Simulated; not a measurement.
# S8K2Bi4Cu2, revPBE +U: a self-consistent calculation at fixed positions

Program: an electronic-structure code (development build), plane waves with its own PAW datasets. The cell is a slab in vacuum. It was generated, and needn't be a real material.

## Input

Lengths are in Å, energies in eV and positions fractional. Keys for the starting density, mixing and convergence are left out.

```yaml
crystal:
  lattice:
    - [15.769136, 0.0, 0.0]
    - [-0.580158, 3.996615, 0.0]
    - [0.0, 0.0, 22.49419918]
  atoms:
    - { symbol: S, position: [0.830132, 0.409094, 0.6221248], spin: 0.0 }
    - { symbol: S, position: [0.229942, 0.078367, 0.47945505], spin: 0.0 }
    - { symbol: K, position: [0.176156, 0.566168, 0.60555155], spin: 0.0 }
    - { symbol: K, position: [0.659336, 0.825872, 0.57423704], spin: 0.0 }
    - { symbol: S, position: [0.826868, 0.86939, 0.4463765], spin: 0.0 }
    - { symbol: S, position: [0.429383, 0.697864, 0.57949824], spin: 0.0 }
    - { symbol: S, position: [0.399793, 0.664655, 0.41940009], spin: 0.0 }
    - { symbol: S, position: [0.99535, 0.941695, 0.55757295], spin: 0.0 }
    - { symbol: Bi, position: [0.918573, 0.450497, 0.49611233], spin: 0.0 }
    - { symbol: Bi, position: [0.418415, 0.14407, 0.50124564], spin: 0.0 }
    - { symbol: Bi, position: [0.727746, 0.313994, 0.3778752], spin: 0.0 }
    - { symbol: Bi, position: [0.248634, 0.56405, 0.40092502], spin: 0.0 }
    - { symbol: S, position: [0.049121, 0.461451, 0.43027839], spin: 0.0 }
    - { symbol: S, position: [0.55459, 0.270026, 0.47821621], spin: 0.0 }
    - { symbol: Cu, position: [0.571592, 0.755241, 0.41912019], spin: 1.0 }
    - { symbol: Cu, position: [0.092005, 0.006063, 0.45598198], spin: 1.0 }
kpoints:
  mp_grid: { grid: [2, 5, 1], shift: [0.0, 0.0, 0.0] }
magnetization:
  spin_polarized: true
scf:
  occupations: { method: fermi_dirac, width: 0.0253 }
hamiltonian:
  pseudopotentials: { kind: paw }
  xc: revpbe
  hubbard:
    projectors: all-electron-ortho-atomic
    sites: [{ species: Cu, l: d, u_eff: 6.26 }]
efield:
  axis: 3
  dipole_correction: true
  amplitude: -0.14
basis:
  ecutwfc: 420
```

## Result

- Free energy: -73205.4269 eV per cell, -4575.3392 eV per atom (its zero depends on the PAW datasets)
- Energy extrapolated to zero smearing: -73205.4209 eV per cell
- Valence electrons: 164
- k-points at the start of the run: 6
- Spin: collinear
- Total spin moment of the cell: about 1.3 μB

Electrons near each atom are the smooth valence density's integral over a sphere (radii in Å: S 1.32, K 1.40, Bi 1.40, Cu 1.40). The spheres may overlap, only waves up to 11 Å⁻¹ are summed, and the values aren't ionic charges. The spin moments are the program's own, from other spheres that don't overlap.

| Atom | Electrons | Spin moment, μB |
|---|---|---|
| S 1 | 4.94 | 0.86 |
| S 2 | 5.37 | 0.01 |
| K 3 | 7.77 | 0.00 |
| K 4 | 7.80 | 0.00 |
| S 5 | 5.22 | 0.02 |
| S 6 | 5.25 | 0.01 |
| S 7 | 5.44 | 0.00 |
| S 8 | 5.21 | 0.18 |
| Bi 9 | 12.74 | 0.00 |
| Bi 10 | 13.02 | 0.00 |
| Bi 11 | 12.58 | -0.09 |
| Bi 12 | 12.77 | 0.00 |
| S 13 | 5.49 | 0.06 |
| S 14 | 5.59 | -0.01 |
| Cu 15 | 18.27 | 0.00 |
| Cu 16 | 18.92 | 0.05 |

Long-wave Fourier components of the smooth valence density, as its integral over the cell times exp(-iG·r), in electrons:

| h k l | d, Å | Re | Im |
|---|---|---|---|
| 0 0 1 | 22.494 | -145 | -23.8 |
| 1 0 0 | 15.606 | -1.68 | -3.55 |
| 1 0 1 | 12.822 | 1.12 | 11.8 |
| 1 0 -1 | 12.822 | -0.13 | -0.70 |
| 0 0 2 | 11.247 | 95.7 | 40.0 |
| 1 0 2 | 9.124 | 3.61 | -18.0 |
| 1 0 -2 | 9.124 | 1.92 | -1.11 |
| 2 0 0 | 7.803 | 6.51 | -14.4 |
| 0 0 3 | 7.498 | -38.5 | -44.6 |
| 2 0 1 | 7.372 | -22.0 | 15.9 |
| 2 0 -1 | 7.372 | -1.24 | 6.99 |
| 1 0 3 | 6.758 | -12.1 | 16.8 |
| 1 0 -3 | 6.758 | -2.37 | 6.70 |
| 2 0 2 | 6.411 | 40.4 | -8.14 |

This state isn't known to be the ground state.
